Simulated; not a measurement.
# Pu2S4, PBE +U: a self-consistent calculation at fixed positions

Program: an electronic-structure code (development build), plane waves with its own PAW datasets. The cell matches entry 2101580 of the Crystallography Open Database, at 1.010 times its volume per atom.

## Input

Lengths are in Å, energies in eV and positions fractional. Keys for the starting density, mixing and convergence are left out.

```yaml
crystal:
  lattice:
    - [3.95606182, 0.0, 0.0]
    - [0.0, 3.95606182, 0.0]
    - [0.0, 0.0, 7.9883754]
  atoms:
    - { symbol: Pu, position: [0.0, 0.0, 0.018] }
    - { symbol: Pu, position: [0.5, 0.5, 0.482] }
    - { symbol: S, position: [0.0, 0.0, 0.385] }
    - { symbol: S, position: [0.5, 0.5, 0.115] }
    - { symbol: S, position: [0.5, 0.0, 0.75] }
    - { symbol: S, position: [0.0, 0.5, 0.75] }
kpoints:
  mp_grid: { grid: [5, 5, 3], shift: [0.0, 0.0, 0.0] }
magnetization:
  spin_polarized: true
scf:
  occupations: { method: fermi_dirac }
hamiltonian:
  pseudopotentials: { kind: paw }
  xc: pbe
  hubbard: { projectors: atomic, sites: [{ species: Pu, l: f, u_eff: 4.01 }] }
basis:
  ecutwfc: 420
```

## Result

- Free energy: -33758.0892 eV per cell, -5626.3482 eV per atom (its zero depends on the PAW datasets)
- Energy extrapolated to zero smearing: -33758.0703 eV per cell
- Valence electrons: 56
- k-points at the start of the run: 12
- Spin: collinear
- Total spin moment of the cell: about 9.9 μB

Electrons near each atom are the smooth valence density's integral over a sphere (radii in Å: Pu 1.40, S 1.32). The spheres may overlap, only waves up to 11 Å⁻¹ are summed, and the values aren't ionic charges. The spin moments are the program's own, from other spheres that don't overlap.

| Atom | Electrons | Spin moment, μB |
|---|---|---|
| Pu 1 | 13.15 | 4.76 |
| Pu 2 | 13.15 | 4.76 |
| S 3 | 5.42 | -0.09 |
| S 4 | 5.42 | -0.09 |
| S 5 | 5.25 | -0.05 |
| S 6 | 5.25 | -0.05 |

Long-wave Fourier components of the smooth valence density, as the integral over the cell of the density times exp(-iG·r), in electrons:

| h k l | d, Å | Re | Im |
|---|---|---|---|
| 0 0 1 | 7.988 | 0.00 | 0.40 |
| 0 0 2 | 3.994 | 12.9 | 0.00 |
| 0 1 1 | 3.545 | 12.7 | 0.00 |
| 0 1 -1 | 3.545 | 12.7 | 0.00 |
| 1 0 1 | 3.545 | 12.7 | 0.00 |
| 1 0 -1 | 3.545 | 12.7 | 0.00 |
| 0 1 2 | 2.811 | 0.00 | 1.72 |
| 0 1 -2 | 2.811 | 0.00 | -1.72 |
| 1 0 2 | 2.811 | 0.00 | 1.72 |
| 1 0 -2 | 2.811 | 0.00 | -1.72 |
| 1 1 0 | 2.797 | 13.6 | 0.00 |
| 1 -1 0 | 2.797 | 13.6 | 0.00 |
| 0 0 3 | 2.663 | 0.00 | -11.5 |
| 1 1 1 | 2.640 | 0.00 | -8.18 |

This state isn't known to be the ground state. An open f shell has many self-consistent states, and a run often ends in a higher one.
